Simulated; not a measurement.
# NiF6Pt, PBE +U: a self-consistent calculation at fixed positions

Program: an electronic-structure code (development build), plane waves with its own PAW datasets. The cell is a slab in vacuum. It was generated, and needn't be a real material.

## Input

Lengths are in Å, energies in eV and positions fractional. Keys for the starting density, mixing and convergence are left out.

```yaml
crystal:
  lattice:
    - [5.325383, 0.0, 0.0]
    - [-0.127592, 5.211551, 0.0]
    - [0.0, 0.0, 19.42941932]
  atoms:
    - { symbol: Ni, position: [0.630294, 0.342064, 0.46091603] }
    - { symbol: F, position: [0.849602, 0.002268, 0.43974893] }
    - { symbol: F, position: [0.11361, 0.965171, 0.55949297] }
    - { symbol: F, position: [0.955385, 0.538409, 0.48918839] }
    - { symbol: F, position: [0.44474, 0.630776, 0.48493389] }
    - { symbol: F, position: [0.626946, 0.197103, 0.56251909] }
    - { symbol: F, position: [0.333603, 0.129401, 0.43748091] }
    - { symbol: Pt, position: [0.139565, 0.832288, 0.45967586] }
kpoints:
  mp_grid: { grid: [4, 4, 1], shift: [0.5, 0.0, 0.0] }
magnetization:
  spin_polarized: true
scf:
  occupations: { method: fermi_dirac }
hamiltonian:
  pseudopotentials: { kind: paw }
  xc: pbe
  hubbard:
    projectors: all-electron-ortho-atomic
    sites: [{ species: Ni, l: d, u_eff: 3.79 }]
efield:
  axis: 3
  dipole_correction: true
  amplitude: 0.009
basis:
  ecutwfc: 420
```

## Result

- Free energy: -23203.2269 eV per cell, -2900.4034 eV per atom (its zero depends on the PAW datasets)
- Energy extrapolated to zero smearing: -23203.1412 eV per cell
- Valence electrons: 78
- k-points at the start of the run: 8
- Spin: collinear
- Total spin moment of the cell: about 1.9 μB

Electrons near each atom are the smooth valence density's integral over a sphere (radii in Å: Ni 1.38, F 0.96, Pt 1.40). The spheres may overlap, only waves up to 11 Å⁻¹ are summed, and the values aren't ionic charges. The spin moments are the program's own, from other spheres that don't overlap.

| Atom | Electrons | Spin moment, μB |
|---|---|---|
| Ni 1 | 17.30 | 1.61 |
| F 2 | 6.76 | 0.02 |
| F 3 | 6.49 | -0.14 |
| F 4 | 6.73 | 0.02 |
| F 5 | 6.71 | 0.03 |
| F 6 | 6.46 | 0.47 |
| F 7 | 6.77 | 0.02 |
| Pt 8 | 17.49 | -0.12 |

Eigenvalues of the Hubbard occupation matrices (spin up; spin down):

- Ni 1 3d: 0.99 0.99 1.00 1.00 1.00; 0.12 0.17 0.99 1.00 1.00

Long-wave Fourier components of the smooth valence density, as its integral over the cell times exp(-iG·r), in electrons:

| h k l | d, Å | Re | Im |
|---|---|---|---|
| 0 0 1 | 19.429 | -74.1 | -9.73 |
| 0 0 2 | 9.715 | 63.2 | 18.4 |
| 0 0 3 | 6.476 | -47.3 | -25.0 |
| 1 0 0 | 5.324 | -0.45 | -0.07 |
| 0 1 0 | 5.212 | 7.30 | -3.81 |
| 1 0 1 | 5.135 | -0.10 | 0.30 |
| 1 0 -1 | 5.135 | 1.03 | -0.31 |
| 0 1 1 | 5.034 | -5.38 | 3.23 |
| 0 1 -1 | 5.034 | -6.35 | 3.06 |
| 0 0 4 | 4.857 | 29.1 | 29.2 |
| 1 0 2 | 4.669 | 0.37 | -0.50 |
| 1 0 -2 | 4.669 | -1.40 | 0.90 |
| 0 1 2 | 4.593 | 1.05 | -1.69 |
| 0 1 -2 | 4.593 | 2.74 | -0.91 |

This state isn't known to be the ground state.
